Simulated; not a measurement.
# Ag2Ba2Te2, PBE: a self-consistent calculation at fixed positions

Program: an electronic-structure code (development build), plane waves with its own PAW datasets. The cell is a known structure type with other elements put in, at an estimated volume. It was generated, and needn't be a real material.

## Input

Lengths are in Å, energies in eV and positions fractional. Keys for the starting density, mixing and convergence are left out.

```yaml
crystal:
  lattice:
    - [4.895253, 0.0, 0.0]
    - [0.0, 4.895253, 0.0]
    - [0.0, 0.0, 7.946404]
  atoms:
    - { symbol: Ag, position: [0.75, 0.25, 0.5] }
    - { symbol: Ag, position: [0.25, 0.75, 0.5] }
    - { symbol: Ba, position: [0.25, 0.25, 0.166] }
    - { symbol: Ba, position: [0.75, 0.75, 0.834] }
    - { symbol: Te, position: [0.25, 0.25, 0.723] }
    - { symbol: Te, position: [0.75, 0.75, 0.277] }
kpoints:
  mp_grid: { grid: [4, 4, 3], shift: [0.0, 0.0, 0.0] }
magnetization:
  spin_polarized: false
scf:
  occupations: { method: methfessel_paxton, width: 0.0143 }
  lower_state_search: "off"
hamiltonian:
  pseudopotentials: { kind: paw }
  xc: pbe
basis:
  ecutwfc: 420
```

## Result

- Free energy: -41044.3108 eV per cell, -6840.7185 eV per atom (its zero depends on the PAW datasets)
- Energy extrapolated to zero smearing: -41044.3104 eV per cell
- Valence electrons: 90
- k-points at the start of the run: 12
- Spin: not polarised

Electrons near each atom are the smooth valence density's integral over a sphere (radii in Å: Ag 1.40, Ba 1.40, Te 1.40). The spheres may overlap, only waves up to 11 Å⁻¹ are summed, and the values aren't ionic charges.

| Atom | Electrons |
|---|---|
| Ag 1 | 17.97 |
| Ag 2 | 17.97 |
| Ba 3 | 7.38 |
| Ba 4 | 7.38 |
| Te 5 | 14.11 |
| Te 6 | 14.11 |

Long-wave Fourier components of the smooth valence density, as its integral over the cell times exp(-iG·r), in electrons:

| h k l | d, Å | Re | Im |
|---|---|---|---|
| 0 0 1 | 7.946 | -32.2 | 0.00 |
| 0 1 1 | 4.168 | 14.1 | 0.00 |
| 0 1 -1 | 4.168 | -14.1 | 0.00 |
| 1 0 1 | 4.168 | 14.1 | 0.00 |
| 1 0 -1 | 4.168 | -14.1 | 0.00 |
| 0 0 2 | 3.973 | 2.83 | 0.00 |
| 1 1 0 | 3.462 | -1.88 | 0.00 |
| 1 -1 0 | 3.462 | 1.88 | 0.00 |
| 1 1 1 | 3.174 | -26.8 | 0.00 |
| 1 1 -1 | 3.174 | -26.8 | 0.00 |
| 1 -1 1 | 3.174 | 26.8 | 0.00 |
| 1 -1 -1 | 3.174 | 26.8 | 0.00 |
| 0 1 2 | 3.085 | -12.5 | 0.00 |
| 0 1 -2 | 3.085 | 12.5 | 0.00 |

This state isn't known to be the ground state.
